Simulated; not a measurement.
# Bi12, a composed functional: a self-consistent calculation at fixed positions

Program: an electronic-structure code (development build), plane waves with its own PAW datasets. The cell is a known structure type with other elements put in, then strained and with its atoms displaced. It was generated, and needn't be a real material.

## Input

Lengths are in Å, energies in eV and positions fractional. Keys for the starting density, mixing and convergence are left out.

```yaml
crystal:
  lattice:
    - [-6.08141, -0.001822, 0.001991]
    - [3.03734, 0.003295, 10.291161]
    - [3.042335, 5.459961, 0.000266]
  atoms:
    - { symbol: Bi, position: [0.06828, 0.111984, 0.27393] }
    - { symbol: Bi, position: [0.269113, 0.453442, 0.261622] }
    - { symbol: Bi, position: [0.913738, 0.946119, 0.741244] }
    - { symbol: Bi, position: [0.78275, 0.609336, 0.726849] }
    - { symbol: Bi, position: [0.47548, 0.261181, 0.920675] }
    - { symbol: Bi, position: [0.817848, 0.215159, 0.627003] }
    - { symbol: Bi, position: [0.622557, 0.766002, 0.119552] }
    - { symbol: Bi, position: [0.271226, 0.769712, 0.419106] }
    - { symbol: Bi, position: [0.495643, 0.013247, 0.202518] }
    - { symbol: Bi, position: [0.775821, 0.458573, 0.300852] }
    - { symbol: Bi, position: [0.497571, 0.0111, 0.757881] }
    - { symbol: Bi, position: [0.197091, 0.455098, 0.760416] }
kpoints:
  mp_grid: { grid: [4, 2, 4], shift: [0.5, 0.0, 0.0] }
magnetization:
  spin_polarized: false
scf:
  occupations: { method: fermi_dirac }
  lower_state_search: "off"
hamiltonian:
  pseudopotentials: { kind: paw }
  xc: { exchange: { slater: 0.84, pbe: 0.16 }, correlation: lyp }
basis:
  ecutwfc: 420
```

## Result

- Free energy: -144440.1569 eV per cell, -12036.6797 eV per atom (its zero depends on the PAW datasets)
- Energy extrapolated to zero smearing: -144440.0269 eV per cell
- Valence electrons: 180
- k-points at the start of the run: 16
- Spin: not polarised

Electrons near each atom are the smooth valence density's integral over a sphere (radii in Å: Bi 1.40). The spheres may overlap, only waves up to 11 Å⁻¹ are summed, and the values aren't ionic charges.

| Atom | Electrons |
|---|---|
| Bi 1 | 12.81 |
| Bi 2 | 12.88 |
| Bi 3 | 12.90 |
| Bi 4 | 12.75 |
| Bi 5 | 12.98 |
| Bi 6 | 13.02 |
| Bi 7 | 12.77 |
| Bi 8 | 12.79 |
| Bi 9 | 13.03 |
| Bi 10 | 13.02 |
| Bi 11 | 13.10 |
| Bi 12 | 13.07 |

Long-wave Fourier components of the smooth valence density, as its integral over the cell times exp(-iG·r), in electrons:

| h k l | d, Å | Re | Im |
|---|---|---|---|
| 0 1 0 | 10.292 | 5.80 | -9.04 |
| 0 0 1 | 5.459 | -3.49 | 1.42 |
| 0 2 0 | 5.146 | 21.2 | 1.15 |
| 1 0 -1 | 5.146 | -6.32 | -6.95 |
| 1 -1 -1 | 5.145 | 11.9 | -4.22 |
| 1 0 0 | 5.144 | -12.7 | 6.38 |
| 1 -1 0 | 5.142 | -6.97 | 9.52 |
| 0 1 1 | 4.824 | 9.35 | 0.91 |
| 0 1 -1 | 4.822 | -1.42 | -7.54 |
| 1 1 -1 | 4.202 | 1.81 | 17.3 |
| 1 1 0 | 4.202 | -13.2 | 0.52 |
| 1 -2 -1 | 4.201 | -3.65 | 2.78 |
| 1 -2 0 | 4.199 | -6.91 | -1.29 |
| 0 2 1 | 3.745 | 1.81 | 4.37 |

This state isn't known to be the ground state.
